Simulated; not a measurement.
# Li4Be2Si2Br8, r2SCAN: a self-consistent calculation at fixed positions

Program: an electronic-structure code (development build), plane waves with its own PAW datasets. The cell is a known structure type with other elements put in, at an estimated volume, with no exact symmetry. It was generated, and needn't be a real material.

## Input

Lengths are in Å, energies in eV and positions fractional. Keys for the starting density, mixing and convergence are left out.

```yaml
crystal:
  lattice:
    - [6.0743547, -0.01296175, 0.28831312]
    - [-0.01370964, 6.45161387, -0.13503669]
    - [0.33180404, -0.16712629, 7.97319162]
  atoms:
    - { symbol: Li, position: [0.00339, 0.160374, 0.550967] }
    - { symbol: Li, position: [0.505488, 0.817522, 0.049782] }
    - { symbol: Li, position: [0.493214, 0.315528, 0.740374] }
    - { symbol: Li, position: [0.010678, 0.677121, 0.236732] }
    - { symbol: Be, position: [0.518809, 0.322017, 0.245862] }
    - { symbol: Be, position: [0.016493, 0.668257, 0.745885] }
    - { symbol: Si, position: [0.009506, 0.156942, 0.993546] }
    - { symbol: Si, position: [0.494568, 0.839533, 0.49785] }
    - { symbol: Br, position: [0.3459, 0.167322, 0.049596] }
    - { symbol: Br, position: [0.861272, 0.846725, 0.545411] }
    - { symbol: Br, position: [0.426993, 0.141342, 0.457357] }
    - { symbol: Br, position: [0.929406, 0.835694, 0.950404] }
    - { symbol: Br, position: [0.4093, 0.652761, 0.237879] }
    - { symbol: Br, position: [0.917648, 0.354863, 0.728217] }
    - { symbol: Br, position: [0.864185, 0.362154, 0.210406] }
    - { symbol: Br, position: [0.336568, 0.644788, 0.700912] }
kpoints:
  mp_grid: { grid: [3, 3, 3], shift: [0.0, 0.5, 0.0] }
magnetization:
  spin_polarized: false
scf:
  occupations: { method: fermi_dirac }
  lower_state_search: "off"
hamiltonian:
  pseudopotentials: { kind: paw }
  xc: r2scan
basis:
  ecutwfc: 500
```

## Result

- Free energy: -24622.9854 eV per cell, -1538.9366 eV per atom (its zero depends on the PAW datasets)
- Energy extrapolated to zero smearing: -24622.8814 eV per cell
- Valence electrons: 80
- k-points at the start of the run: 14
- Spin: not polarised

Electrons near each atom are the smooth valence density's integral over a sphere (radii in Å: Li 1.40, Be 1.31, Si 1.40, Br 1.40). The spheres may overlap, only waves up to 11 Å⁻¹ are summed, and the values aren't ionic charges.

| Atom | Electrons |
|---|---|
| Li 1 | 3.71 |
| Li 2 | 3.39 |
| Li 3 | 2.72 |
| Li 4 | 2.93 |
| Be 5 | 2.37 |
| Be 6 | 2.90 |
| Si 7 | 4.08 |
| Si 8 | 4.15 |
| Br 9 | 6.43 |
| Br 10 | 6.35 |
| Br 11 | 6.53 |
| Br 12 | 6.52 |
| Br 13 | 6.40 |
| Br 14 | 6.41 |
| Br 15 | 6.41 |
| Br 16 | 6.47 |

Long-wave Fourier components of the smooth valence density, as its integral over the cell times exp(-iG·r), in electrons:

| h k l | d, Å | Re | Im |
|---|---|---|---|
| 0 0 1 | 7.943 | -0.81 | 0.12 |
| 0 1 0 | 6.447 | 0.79 | 0.64 |
| 1 0 0 | 6.057 | 1.52 | -1.70 |
| 0 1 -1 | 5.111 | -0.09 | -2.03 |
| 1 0 1 | 5.037 | 3.91 | 5.10 |
| 0 1 1 | 4.907 | -1.61 | -1.42 |
| 1 0 -1 | 4.623 | 4.62 | -7.95 |
| 1 -1 0 | 4.418 | -0.94 | 0.96 |
| 1 1 0 | 4.411 | -0.33 | -0.88 |
| 1 -1 1 | 4.024 | -0.35 | -0.05 |
| 0 0 2 | 3.972 | -0.23 | -9.39 |
| 1 1 1 | 3.917 | -3.39 | 0.50 |
| 1 1 -1 | 3.799 | 3.90 | -4.14 |
| 1 -1 -1 | 3.716 | 4.19 | -4.46 |

This state isn't known to be the ground state.
